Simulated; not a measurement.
# Al3NbS4, a composed functional: a self-consistent calculation at fixed positions

Program: an electronic-structure code (development build), plane waves with its own PAW datasets. The cell is a known structure type with other elements put in, at an estimated volume. It was generated, and needn't be a real material.

## Input

Lengths are in Å, energies in eV and positions fractional. Keys for the starting density, mixing and convergence are left out.

```yaml
crystal:
  lattice:
    - [5.521805, 0.0, 0.0]
    - [0.0, 5.521805, 0.0]
    - [0.0, 0.0, 5.521805]
  atoms:
    - { symbol: Al, position: [0.5, 0.0, 0.0] }
    - { symbol: Al, position: [0.0, 0.5, 0.0] }
    - { symbol: Al, position: [0.0, 0.0, 0.5] }
    - { symbol: Nb, position: [0.0, 0.0, 0.0] }
    - { symbol: S, position: [0.2426, 0.2426, 0.2426] }
    - { symbol: S, position: [0.2426, 0.7574, 0.7574] }
    - { symbol: S, position: [0.7574, 0.7574, 0.2426] }
    - { symbol: S, position: [0.7574, 0.2426, 0.7574] }
kpoints:
  mp_grid: { grid: [3, 3, 3], shift: [0.5, 0.5, 0.5] }
magnetization:
  spin_polarized: false
scf:
  occupations: { method: fermi_dirac }
  lower_state_search: "off"
hamiltonian:
  pseudopotentials: { kind: paw }
  xc: { exchange: r2scan, correlation: pbesol }
basis:
  ecutwfc: 500
```

## Result

- Free energy: -9833.6049 eV per cell, -1229.2006 eV per atom (its zero depends on the PAW datasets)
- Energy extrapolated to zero smearing: -9833.4965 eV per cell
- Valence electrons: 46
- k-points at the start of the run: 4
- Spin: not polarised

Electrons near each atom are the smooth valence density's integral over a sphere (radii in Å: Al 1.40, Nb 1.40, S 1.32). The spheres may overlap, only waves up to 11 Å⁻¹ are summed, and the values aren't ionic charges.

| Atom | Electrons |
|---|---|
| Al 1 | 2.28 |
| Al 2 | 2.28 |
| Al 3 | 2.28 |
| Nb 4 | 12.23 |
| S 5 | 5.62 |
| S 6 | 5.62 |
| S 7 | 5.62 |
| S 8 | 5.62 |

Long-wave Fourier components of the smooth valence density, as its integral over the cell times exp(-iG·r), in electrons:

| h k l | d, Å | Re | Im |
|---|---|---|---|
| 0 0 1 | 5.522 | 13.1 | 0.00 |
| 0 1 0 | 5.522 | 13.1 | 0.00 |
| 1 0 0 | 5.522 | 13.1 | 0.00 |
| 0 1 1 | 3.905 | 7.92 | 0.00 |
| 0 1 -1 | 3.905 | 7.92 | 0.00 |
| 1 0 1 | 3.905 | 7.92 | 0.00 |
| 1 0 -1 | 3.905 | 7.92 | 0.00 |
| 1 1 0 | 3.905 | 7.92 | 0.00 |
| 1 -1 0 | 3.905 | 7.92 | 0.00 |
| 1 1 1 | 3.188 | 5.76 | 11.6 |
| 1 1 -1 | 3.188 | 5.76 | -11.6 |
| 1 -1 1 | 3.188 | 5.76 | -11.6 |
| 1 -1 -1 | 3.188 | 5.76 | 11.6 |
| 0 0 2 | 2.761 | -1.82 | 0.00 |

This state isn't known to be the ground state.
